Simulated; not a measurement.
# BaAg2S2, PBE: a self-consistent calculation at fixed positions

Program: an electronic-structure code (development build), plane waves with its own PAW datasets. The cell matches entry 1509711 of the Crystallography Open Database, at 1.020 times its volume per atom.

## Input

Lengths are in Å, energies in eV and positions fractional. Keys for the starting density, mixing and convergence are left out.

```yaml
crystal:
  lattice:
    - [4.414759, 0.0, 0.0]
    - [-2.207379, 3.823296, 0.0]
    - [0.0, 0.0, 7.241171]
  atoms:
    - { symbol: Ba, position: [0.0, 0.0, 0.0] }
    - { symbol: Ag, position: [0.3333, 0.6667, 0.6225] }
    - { symbol: Ag, position: [0.6667, 0.3333, 0.3775] }
    - { symbol: S, position: [0.3333, 0.6667, 0.2529] }
    - { symbol: S, position: [0.6667, 0.3333, 0.7471] }
kpoints:
  mp_grid: { grid: [5, 5, 3], shift: [0.0, 0.0, 0.0] }
magnetization:
  spin_polarized: false
scf:
  occupations: { method: fermi_dirac }
  lower_state_search: "off"
hamiltonian:
  pseudopotentials: { kind: paw }
  xc: pbe
basis:
  ecutwfc: 420
```

## Result

- Free energy: -22939.2330 eV per cell, -4587.8466 eV per atom (its zero depends on the PAW datasets)
- Energy extrapolated to zero smearing: -22939.2326 eV per cell
- Valence electrons: 60
- k-points at the start of the run: 24
- Spin: not polarised

Electrons near each atom are the smooth valence density's integral over a sphere (radii in Å: Ba 1.40, Ag 1.40, S 1.32). The spheres may overlap, only waves up to 11 Å⁻¹ are summed, and the values aren't ionic charges.

| Atom | Electrons |
|---|---|
| Ba 1 | 7.39 |
| Ag 2 | 17.97 |
| Ag 3 | 17.97 |
| S 4 | 5.31 |
| S 5 | 5.31 |

Long-wave Fourier components of the smooth valence density, as its integral over the cell times exp(-iG·r), in electrons:

| h k l | d, Å | Re | Im |
|---|---|---|---|
| 0 0 1 | 7.241 | -17.4 | 0.00 |
| 1 0 0 | 3.823 | -13.3 | 0.00 |
| 0 1 0 | 3.823 | -13.3 | 0.00 |
| 1 -1 0 | 3.823 | -13.4 | 0.00 |
| 0 0 2 | 3.621 | -1.50 | 0.00 |
| 1 0 1 | 3.381 | 25.0 | 0.00 |
| 1 0 -1 | 3.381 | 3.06 | 0.00 |
| 0 1 1 | 3.381 | 3.06 | 0.00 |
| 0 1 -1 | 3.381 | 25.0 | 0.00 |
| 1 -1 1 | 3.381 | 3.07 | 0.00 |
| 1 -1 -1 | 3.381 | 25.0 | 0.00 |
| 0 1 2 | 2.629 | 24.0 | 0.00 |
| 0 1 -2 | 2.629 | -15.4 | 0.00 |
| 1 0 2 | 2.629 | -15.4 | 0.00 |

This state isn't known to be the ground state.
